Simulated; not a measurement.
# SnTl2Se3As, PBE: a self-consistent calculation at fixed positions

Program: an electronic-structure code (development build), plane waves with its own PAW datasets. The cell is a crystal's, with a point defect. It was generated, and needn't be a real material.

## Input

Lengths are in Å, energies in eV and positions fractional. Keys for the starting density, mixing and convergence are left out.

```yaml
crystal:
  lattice:
    - [4.830472, 2.80332, 2.328196]
    - [-4.82993, 2.806624, 2.323085]
    - [0.003132, -5.605232, 2.319951]
  atoms:
    - { symbol: Sn, position: [0.203139, 0.199297, 0.593785] }
    - { symbol: Tl, position: [0.585725, 0.202529, 0.206456] }
    - { symbol: Tl, position: [0.207805, 0.581275, 0.209279] }
    - { symbol: Se, position: [0.652437, 0.650669, 0.042058] }
    - { symbol: Se, position: [0.037621, 0.645333, 0.651253] }
    - { symbol: Se, position: [0.655035, 0.040522, 0.663708] }
    - { symbol: As, position: [0.74339, 0.753543, 0.74898] }
kpoints:
  mp_grid: { grid: [4, 4, 4], shift: [0.0, 0.0, 0.5] }
magnetization:
  spin_polarized: false
scf:
  occupations: { method: cold, width: 0.0302 }
  lower_state_search: "off"
hamiltonian:
  pseudopotentials: { kind: paw }
  xc: pbe
basis:
  ecutwfc: 420
```

## Result

- Free energy: -50174.7566 eV per cell, -7167.8224 eV per atom (its zero depends on the PAW datasets)
- Energy extrapolated to zero smearing: -50174.7566 eV per cell
- Valence electrons: 103
- k-points at the start of the run: 32
- Spin: not polarised

Electrons near each atom are the smooth valence density's integral over a sphere (radii in Å: Sn 1.40, Tl 1.40, Se 1.40, As 1.40). The spheres may overlap, only waves up to 11 Å⁻¹ are summed, and the values aren't ionic charges.

| Atom | Electrons |
|---|---|
| Sn 1 | 11.98 |
| Tl 2 | 11.20 |
| Tl 3 | 11.20 |
| Se 4 | 15.12 |
| Se 5 | 15.10 |
| Se 6 | 15.24 |
| As 7 | 14.69 |

Long-wave Fourier components of the smooth valence density, as its integral over the cell times exp(-iG·r), in electrons:

| h k l | d, Å | Re | Im |
|---|---|---|---|
| 0 0 1 | 5.364 | -5.96 | 18.9 |
| 1 0 0 | 5.362 | -5.73 | 17.0 |
| 0 1 0 | 5.359 | -5.36 | 16.1 |
| 0 1 -1 | 4.851 | 0.27 | -0.93 |
| 1 0 -1 | 4.848 | -0.38 | 1.18 |
| 1 -1 0 | 4.830 | 1.90 | 1.26 |
| 1 1 -1 | 3.603 | 11.7 | 10.8 |
| 1 -1 1 | 3.591 | 9.95 | 9.31 |
| 1 -1 -1 | 3.587 | 11.8 | -8.62 |
| 1 1 0 | 3.222 | -26.1 | 19.6 |
| 1 0 1 | 3.219 | -25.3 | 22.0 |
| 0 1 1 | 3.216 | -23.0 | 22.1 |
| 0 1 -2 | 2.890 | -5.56 | -3.69 |
| 1 0 -2 | 2.889 | -2.95 | -4.28 |

This state isn't known to be the ground state.
